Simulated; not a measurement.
# KCd4P3, a composed functional: a self-consistent calculation at fixed positions

Program: an electronic-structure code (development build), plane waves with its own PAW datasets. The cell is strained, with displaced atoms. It was generated, and needn't be a real material.

## Input

Lengths are in Å, energies in eV and positions fractional. Keys for the starting density, mixing and convergence are left out.

```yaml
crystal:
  lattice:
    - [4.318264, -0.006914, 0.210545]
    - [-2.16512, 3.696865, -0.011179]
    - [-1.590747, 1.528934, 11.39519]
  atoms:
    - { symbol: K, position: [0.504759, 0.535889, 0.502696] }
    - { symbol: Cd, position: [0.095808, 0.906504, 0.266468] }
    - { symbol: Cd, position: [0.878862, 0.058347, 0.72428] }
    - { symbol: Cd, position: [0.322854, 0.685973, 0.906949] }
    - { symbol: Cd, position: [0.713475, 0.341534, 0.106849] }
    - { symbol: P, position: [0.230481, 0.747718, 0.709864] }
    - { symbol: P, position: [0.734084, 0.183908, 0.301587] }
    - { symbol: P, position: [0.982893, 0.042479, 0.009466] }
kpoints:
  mp_grid: { grid: [3, 3, 1], shift: [0, 0, 0] }
magnetization:
  spin_polarized: false
scf:
  occupations: { method: cold, width: 0.2976 }
hamiltonian:
  pseudopotentials: { kind: paw }
  xc:
    exchange: pbe
    correlation: pbe
    exx: { coeff: 0.187, omega: 0.105 }
basis:
  ecutwfc: 420
```

## Result

The hybrid ran on the mesh above. Its free energy and density were then corrected to a 5×5×2 mesh, by adding the change that a PBE run showed between the two meshes.

- Free energy: -36835.8832 eV per cell, -4604.4854 eV per atom (its zero depends on the PAW datasets)
- Valence electrons: 104
- k-points at the start of the run: 5
- Spin: not polarised

Electrons near each atom are the smooth valence density's integral over a sphere (radii in Å: K 1.40, Cd 1.40, P 1.39). The spheres may overlap, only waves up to 11 Å⁻¹ are summed, and the values aren't ionic charges.

| Atom | Electrons |
|---|---|
| K 1 | 7.86 |
| Cd 2 | 18.91 |
| Cd 3 | 18.91 |
| Cd 4 | 18.94 |
| Cd 5 | 18.98 |
| P 6 | 4.83 |
| P 7 | 4.85 |
| P 8 | 4.57 |

Long-wave Fourier components of the smooth valence density, as its integral over the cell times exp(-iG·r), in electrons:

| h k l | d, Å | Re | Im |
|---|---|---|---|
| 0 0 1 | 11.416 | 19.7 | -1.56 |
| 0 0 2 | 5.708 | -18.5 | -3.13 |
| 0 0 3 | 3.805 | 3.44 | 1.64 |
| 1 0 0 | 3.728 | 10.1 | 3.54 |
| 1 -1 0 | 3.689 | -5.19 | 2.86 |
| 1 -1 -1 | 3.683 | 19.5 | -1.76 |
| 0 1 0 | 3.649 | 10.4 | 5.00 |
| 0 1 1 | 3.646 | -13.7 | 1.72 |
| 1 0 1 | 3.547 | -0.05 | -3.43 |
| 1 0 -1 | 3.542 | -5.51 | 2.15 |
| 1 -1 1 | 3.359 | -56.9 | 1.51 |
| 1 -1 -2 | 3.346 | 7.86 | 4.65 |
| 0 1 -1 | 3.327 | -0.93 | -2.12 |
| 0 1 2 | 3.321 | -56.9 | 0.93 |

This state isn't known to be the ground state.
